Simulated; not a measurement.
# Ni2Cr4O8, a composed functional: a self-consistent calculation at fixed positions

Program: an electronic-structure code (development build), plane waves with its own PAW datasets. The cell is a known structure type with other elements put in, at an estimated volume. It was generated, and needn't be a real material.

## Input

Lengths are in Å, energies in eV and positions fractional. Keys for the starting density, mixing and convergence are left out.

```yaml
crystal:
  lattice:
    - [0.0, 4.195912, 4.195912]
    - [4.195912, 0.0, 4.195912]
    - [4.195912, 4.195912, 0.0]
  atoms:
    - { symbol: Ni, position: [0.125, 0.125, 0.125] }
    - { symbol: Ni, position: [0.875, 0.875, 0.875] }
    - { symbol: Cr, position: [0.5, 0.5, 0.5] }
    - { symbol: Cr, position: [0.0, 0.5, 0.5] }
    - { symbol: Cr, position: [0.5, 0.5, 0.0] }
    - { symbol: Cr, position: [0.5, 0.0, 0.5] }
    - { symbol: O, position: [0.26265, 0.26265, 0.26265] }
    - { symbol: O, position: [0.28795, 0.73735, 0.73735] }
    - { symbol: O, position: [0.26265, 0.26265, 0.71205] }
    - { symbol: O, position: [0.73735, 0.28795, 0.73735] }
    - { symbol: O, position: [0.71205, 0.26265, 0.26265] }
    - { symbol: O, position: [0.73735, 0.73735, 0.73735] }
    - { symbol: O, position: [0.26265, 0.71205, 0.26265] }
    - { symbol: O, position: [0.73735, 0.73735, 0.28795] }
kpoints:
  mp_grid: { grid: [4, 4, 4], shift: [0.0, 0.0, 0.0] }
magnetization:
  spin_polarized: false
scf:
  occupations: { method: fermi_dirac, width: 0.011 }
  lower_state_search: "off"
hamiltonian:
  pseudopotentials: { kind: paw }
  xc:
    exchange: { pbe: { weight: 1.0, kappa: 0.547, mu: 0.2465 } }
    correlation: lyp
basis:
  ecutwfc: 420
```

## Result

- Free energy: -29768.5567 eV per cell, -2126.3255 eV per atom (its zero depends on the PAW datasets)
- Energy extrapolated to zero smearing: -29768.5509 eV per cell
- Valence electrons: 140
- k-points at the start of the run: 8
- Spin: not polarised

Electrons near each atom are the smooth valence density's integral over a sphere (radii in Å: Ni 1.38, Cr 1.40, O 0.95). The spheres may overlap, only waves up to 11 Å⁻¹ are summed, and the values aren't ionic charges.

| Atom | Electrons |
|---|---|
| Ni 1 | 17.61 |
| Ni 2 | 17.61 |
| Cr 3 | 14.04 |
| Cr 4 | 14.04 |
| Cr 5 | 14.04 |
| Cr 6 | 14.04 |
| O 7 | 5.71 |
| O 8 | 5.71 |
| O 9 | 5.71 |
| O 10 | 5.71 |
| O 11 | 5.71 |
| O 12 | 5.71 |
| O 13 | 5.71 |
| O 14 | 5.71 |

Long-wave Fourier components of the smooth valence density, as its integral over the cell times exp(-iG·r), in electrons:

| h k l | d, Å | Re | Im |
|---|---|---|---|
| 0 0 1 | 4.845 | -5.87 | 0.00 |
| 0 1 0 | 4.845 | -5.87 | 0.00 |
| 1 0 0 | 4.845 | -5.87 | 0.00 |
| 1 1 1 | 4.845 | 5.87 | 0.00 |
| 0 1 -1 | 2.967 | 27.8 | 0.00 |
| 1 0 -1 | 2.967 | 27.8 | 0.00 |
| 1 1 2 | 2.967 | -27.8 | 0.00 |
| 1 -1 0 | 2.967 | 27.8 | 0.00 |
| 1 2 1 | 2.967 | -27.8 | 0.00 |
| 2 1 1 | 2.967 | -27.8 | 0.00 |
| 0 1 2 | 2.530 | -32.7 | 0.00 |
| 0 2 1 | 2.530 | -32.7 | 0.00 |
| 1 0 2 | 2.530 | -32.7 | 0.00 |
| 1 1 -1 | 2.530 | 32.7 | 0.00 |

This state isn't known to be the ground state.
